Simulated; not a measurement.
# In4Au2HgCa, r2SCAN: a self-consistent calculation at fixed positions

Program: an electronic-structure code (development build), plane waves with its own PAW datasets. The cell is a crystal's, with a point defect. It was generated, and needn't be a real material.

## Input

Lengths are in Å, energies in eV and positions fractional. Keys for the starting density, mixing and convergence are left out.

```yaml
crystal:
  lattice:
    - [4.69858, -0.013926, -0.010265]
    - [2.365689, -5.519232, -0.001154]
    - [0.017088, 0.005624, -7.787479]
  atoms:
    - { symbol: In, position: [0.338295, 0.248235, 0.965115] }
    - { symbol: In, position: [0.637884, 0.746617, 0.462163] }
    - { symbol: In, position: [0.64883, 0.727515, 0.058272] }
    - { symbol: In, position: [0.380879, 0.268936, 0.535677] }
    - { symbol: Au, position: [0.80458, 0.429022, 0.763437] }
    - { symbol: Au, position: [0.208335, 0.563449, 0.239366] }
    - { symbol: Hg, position: [0.082346, 0.85804, 0.762676] }
    - { symbol: Ca, position: [0.936907, 0.124809, 0.276506] }
kpoints:
  mp_grid: { grid: [4, 3, 3], shift: [0.0, 0.5, 0.0] }
magnetization:
  spin_polarized: false
scf:
  occupations: { method: fermi_dirac }
  lower_state_search: "off"
hamiltonian:
  pseudopotentials: { kind: paw }
  xc: r2scan
basis:
  ecutwfc: 500
```

## Result

- Free energy: -64426.1247 eV per cell, -8053.2656 eV per atom (its zero depends on the PAW datasets)
- Energy extrapolated to zero smearing: -64426.0648 eV per cell
- Valence electrons: 120
- k-points at the start of the run: 19
- Spin: not polarised

Electrons near each atom are the smooth valence density's integral over a sphere (radii in Å: In 1.40, Au 1.40, Hg 1.40, Ca 1.40). The spheres may overlap, only waves up to 11 Å⁻¹ are summed, and the values aren't ionic charges.

| Atom | Electrons |
|---|---|
| In 1 | 11.42 |
| In 2 | 11.39 |
| In 3 | 11.43 |
| In 4 | 11.43 |
| Au 5 | 17.80 |
| Au 6 | 17.91 |
| Hg 7 | 18.51 |
| Ca 8 | 8.36 |

Long-wave Fourier components of the smooth valence density, as its integral over the cell times exp(-iG·r), in electrons:

| h k l | d, Å | Re | Im |
|---|---|---|---|
| 0 0 1 | 7.787 | 2.22 | 7.91 |
| 0 1 0 | 5.512 | -16.3 | 7.06 |
| 0 1 -1 | 4.502 | -7.13 | -4.45 |
| 0 1 1 | 4.496 | 3.14 | 6.76 |
| 1 1 0 | 4.332 | -3.43 | 2.67 |
| 1 0 0 | 4.313 | 4.78 | -5.09 |
| 0 0 2 | 3.894 | -17.6 | 3.07 |
| 1 1 1 | 3.791 | 12.0 | 6.23 |
| 1 0 1 | 3.780 | -6.39 | 6.50 |
| 1 1 -1 | 3.780 | -14.9 | -10.3 |
| 1 0 -1 | 3.766 | 12.6 | -10.9 |
| 0 1 -2 | 3.183 | 5.63 | -10.5 |
| 0 1 2 | 3.178 | 11.3 | -3.69 |
| 1 2 0 | 2.903 | 14.9 | 6.72 |

This state isn't known to be the ground state.
